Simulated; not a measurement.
# Sc2Fe2O6, PBE +U: a self-consistent calculation at fixed positions

Program: an electronic-structure code (development build), plane waves with its own PAW datasets. The cell is strained, with displaced atoms. It was generated, and needn't be a real material.

## Input

Lengths are in Å, energies in eV and positions fractional. Keys for the starting density, mixing and convergence are left out.

```yaml
crystal:
  lattice:
    - [2.689945, 4.554422, 0.006368]
    - [-2.653058, 4.533126, -0.003193]
    - [-0.003748, -3.027541, 4.77966]
  atoms:
    - { symbol: Sc, position: [0.203363, 0.212821, 0.623423] }
    - { symbol: Sc, position: [0.721759, 0.7096, 0.134795] }
    - { symbol: Fe, position: [0.997635, 0.01132, 0.012858] }
    - { symbol: Fe, position: [0.51002, 0.49721, 0.490437] }
    - { symbol: O, position: [0.121114, 0.406119, 0.324775] }
    - { symbol: O, position: [0.804299, 0.138679, 0.311205] }
    - { symbol: O, position: [0.398351, 0.797003, 0.313438] }
    - { symbol: O, position: [0.284273, 0.904343, 0.805572] }
    - { symbol: O, position: [0.878857, 0.630739, 0.829372] }
    - { symbol: O, position: [0.626903, 0.290417, 0.798351] }
kpoints:
  mp_grid: { grid: [4, 4, 4], shift: [0.5, 0.0, 0.0] }
magnetization:
  spin_polarized: true
scf:
  occupations: { method: fermi_dirac }
hamiltonian:
  pseudopotentials: { kind: paw }
  xc: pbe
  hubbard:
    projectors: all-electron-ortho-atomic
    sites: [{ species: Fe, l: d, u_eff: 4.48 }]
basis:
  ecutwfc: 420
```

## Result

- Free energy: -16641.9877 eV per cell, -1664.1988 eV per atom (its zero depends on the PAW datasets)
- Energy extrapolated to zero smearing: -16641.9877 eV per cell
- Valence electrons: 90
- k-points at the start of the run: 32
- Spin: collinear
- Total spin moment of the cell: about 0.0 μB

Electrons near each atom are the smooth valence density's integral over a sphere (radii in Å: Sc 1.40, Fe 1.40, O 0.95). The spheres may overlap, only waves up to 11 Å⁻¹ are summed, and the values aren't ionic charges. The spin moments are the program's own, from other spheres that don't overlap.

| Atom | Electrons | Spin moment, μB |
|---|---|---|
| Sc 1 | 9.90 | -0.01 |
| Sc 2 | 9.87 | 0.01 |
| Fe 3 | 15.45 | -3.89 |
| Fe 4 | 15.54 | 3.83 |
| O 5 | 5.72 | 0.03 |
| O 6 | 5.75 | 0.03 |
| O 7 | 5.71 | 0.05 |
| O 8 | 5.67 | -0.05 |
| O 9 | 5.72 | -0.03 |
| O 10 | 5.68 | -0.05 |

Long-wave Fourier components of the smooth valence density, as the integral over the cell of the density times exp(-iG·r), in electrons:

| h k l | d, Å | Re | Im |
|---|---|---|---|
| 0 0 1 | 4.781 | -0.96 | -2.07 |
| 1 0 0 | 4.404 | 1.29 | 1.67 |
| 0 1 0 | 4.368 | -0.19 | -1.38 |
| 1 1 -1 | 4.331 | -0.53 | 1.79 |
| 1 0 -1 | 3.879 | 14.9 | 11.6 |
| 0 1 -1 | 3.870 | 14.4 | 10.1 |
| 1 1 0 | 3.839 | 14.4 | -12.2 |
| 1 0 1 | 2.838 | 24.8 | 9.09 |
| 0 1 1 | 2.822 | 24.8 | 10.3 |
| 1 1 -2 | 2.814 | 21.4 | -8.40 |
| 1 -1 0 | 2.671 | 20.5 | -0.47 |
| 2 1 -1 | 2.644 | 19.2 | -2.01 |
| 1 2 -1 | 2.626 | 21.3 | -1.42 |
| 0 1 -2 | 2.435 | -0.16 | 2.52 |

This state isn't known to be the ground state.
